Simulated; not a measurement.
# PLiS4Zn, PBE: a self-consistent calculation at fixed positions

Program: an electronic-structure code (development build), plane waves with its own PAW datasets. The cell is strained, with displaced atoms. It was generated, and needn't be a real material.

## Input

Lengths are in Å, energies in eV and positions fractional. Keys for the starting density, mixing and convergence are left out.

```yaml
crystal:
  lattice:
    - [-0.065161, 5.587302, 0.029448]
    - [5.854091, -0.065161, -0.079944]
    - [2.956561, 2.738197, -4.307973]
  atoms:
    - { symbol: P, position: [0.766752, 0.265012, 0.492577] }
    - { symbol: Li, position: [0.551546, 0.523467, 0.96923] }
    - { symbol: S, position: [0.440909, 0.927599, 0.691821] }
    - { symbol: S, position: [0.113316, 0.174298, 0.227756] }
    - { symbol: S, position: [0.831, 0.3676, 0.704355] }
    - { symbol: S, position: [0.66887, 0.592596, 0.268291] }
    - { symbol: Zn, position: [0.986227, 0.954355, 0.049268] }
kpoints:
  mp_grid: { grid: [4, 4, 4], shift: [0.0, 0.0, 0.5] }
magnetization:
  spin_polarized: false
scf:
  occupations: { method: fermi_dirac }
  lower_state_search: "off"
hamiltonian:
  pseudopotentials: { kind: paw }
  xc: pbe
basis:
  ecutwfc: 420
```

## Result

- Free energy: -7890.3901 eV per cell, -1127.1986 eV per atom (its zero depends on the PAW datasets)
- Energy extrapolated to zero smearing: -7890.3901 eV per cell
- Valence electrons: 44
- k-points at the start of the run: 32
- Spin: not polarised

Electrons near each atom are the smooth valence density's integral over a sphere (radii in Å: P 1.39, Li 1.40, S 1.32, Zn 1.40). The spheres may overlap, only waves up to 11 Å⁻¹ are summed, and the values aren't ionic charges.

| Atom | Electrons |
|---|---|
| P 1 | 6.13 |
| Li 2 | 3.09 |
| S 3 | 5.48 |
| S 4 | 5.43 |
| S 5 | 5.81 |
| S 6 | 5.78 |
| Zn 7 | 11.48 |

Long-wave Fourier components of the smooth valence density, as the integral over the cell of the density times exp(-iG·r), in electrons:

| h k l | d, Å | Re | Im |
|---|---|---|---|
| 0 1 1 | 4.895 | 7.95 | 4.81 |
| 0 1 0 | 4.769 | 6.44 | -2.72 |
| 1 0 0 | 4.700 | 7.38 | 7.81 |
| 1 0 1 | 4.657 | 7.66 | -9.22 |
| 0 0 1 | 4.281 | 6.07 | -3.04 |
| 1 -1 0 | 4.087 | 8.28 | -3.15 |
| 1 1 1 | 3.996 | 8.08 | 2.30 |
| 1 -1 -1 | 2.997 | 13.4 | 10.3 |
| 1 1 2 | 2.938 | 10.1 | 6.67 |
| 0 2 1 | 2.926 | 1.84 | 1.92 |
| 1 -1 1 | 2.917 | 12.4 | -12.7 |
| 1 1 0 | 2.904 | 9.15 | -7.24 |
| 2 0 1 | 2.793 | 3.48 | -1.99 |
| 0 1 2 | 2.594 | 5.12 | -3.75 |

This state isn't known to be the ground state.
